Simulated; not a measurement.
# N4Tl4Ca2, a composed functional: a self-consistent calculation at fixed positions

Program: an electronic-structure code (development build), plane waves with its own PAW datasets. The cell is a known structure type with other elements put in, at an estimated volume. It was generated, and needn't be a real material.

## Input

Lengths are in Å, energies in eV and positions fractional. Keys for the starting density, mixing and convergence are left out.

```yaml
crystal:
  lattice:
    - [-3.351031, 3.351031, 4.145301]
    - [3.351031, -3.351031, 4.145301]
    - [3.351031, 3.351031, -4.145301]
  atoms:
    - { symbol: "N", position: [0.3312, 0.8312, 0.1624] }
    - { symbol: "N", position: [0.8312, 0.6688, 0.5] }
    - { symbol: "N", position: [0.6688, 0.1688, 0.8376] }
    - { symbol: "N", position: [0.1688, 0.3312, 0.5] }
    - { symbol: Tl, position: [0.8794, 0.3794, 0.2588] }
    - { symbol: Tl, position: [0.3794, 0.1206, 0.5] }
    - { symbol: Tl, position: [0.1206, 0.6206, 0.7412] }
    - { symbol: Tl, position: [0.6206, 0.8794, 0.5] }
    - { symbol: Ca, position: [0.25, 0.25, 0.0] }
    - { symbol: Ca, position: [0.75, 0.75, 0.0] }
kpoints:
  mp_grid: { grid: [2, 2, 3], shift: [0, 0, 0] }
magnetization:
  spin_polarized: false
scf:
  occupations: { method: fermi_dirac }
hamiltonian:
  pseudopotentials: { kind: paw }
  xc:
    exchange: pbe
    correlation: pbe
    exx: { coeff: 0.296, omega: 0.269 }
basis:
  ecutwfc: 420
```

## Result

The hybrid ran on the mesh above. Its free energy and density were then corrected to a 4×4×4 mesh, by adding the change that a PBE run showed between the two meshes.

- Free energy: -50942.0546 eV per cell, -5094.2055 eV per atom (its zero depends on the PAW datasets)
- Valence electrons: 92
- k-points at the start of the run: 6
- Spin: not polarised

Electrons near each atom are the smooth valence density's integral over a sphere (radii in Å: N 1.02, Tl 1.40, Ca 1.40). The spheres may overlap, only waves up to 11 Å⁻¹ are summed, and the values aren't ionic charges.

| Atom | Electrons |
|---|---|
| N 1 | 5.09 |
| N 2 | 5.09 |
| N 3 | 5.09 |
| N 4 | 5.09 |
| Tl 5 | 12.30 |
| Tl 6 | 12.30 |
| Tl 7 | 12.30 |
| Tl 8 | 12.30 |
| Ca 9 | 8.30 |
| Ca 10 | 8.30 |

Long-wave Fourier components of the smooth valence density, as its integral over the cell times exp(-iG·r), in electrons:

| h k l | d, Å | Re | Im |
|---|---|---|---|
| 0 0 1 | 4.739 | -10.1 | 0.00 |
| 1 -1 0 | 4.739 | -10.1 | 0.00 |
| 1 1 -1 | 4.145 | 39.2 | 0.00 |
| 1 -1 1 | 3.351 | 5.68 | 0.00 |
| 1 -1 -1 | 3.351 | 5.68 | 0.00 |
| 0 2 -1 | 3.120 | -29.9 | 0.00 |
| 1 1 0 | 3.120 | -29.9 | 0.00 |
| 1 1 -2 | 3.120 | -29.9 | 0.00 |
| 2 0 -1 | 3.120 | -29.9 | 0.00 |
| 0 1 1 | 2.819 | -7.78 | 0.00 |
| 0 1 -2 | 2.819 | 7.77 | 0.00 |
| 1 0 1 | 2.819 | 7.78 | 0.00 |
| 1 0 -2 | 2.819 | -7.77 | 0.00 |
| 1 -2 0 | 2.819 | 7.78 | 0.00 |

This state isn't known to be the ground state.
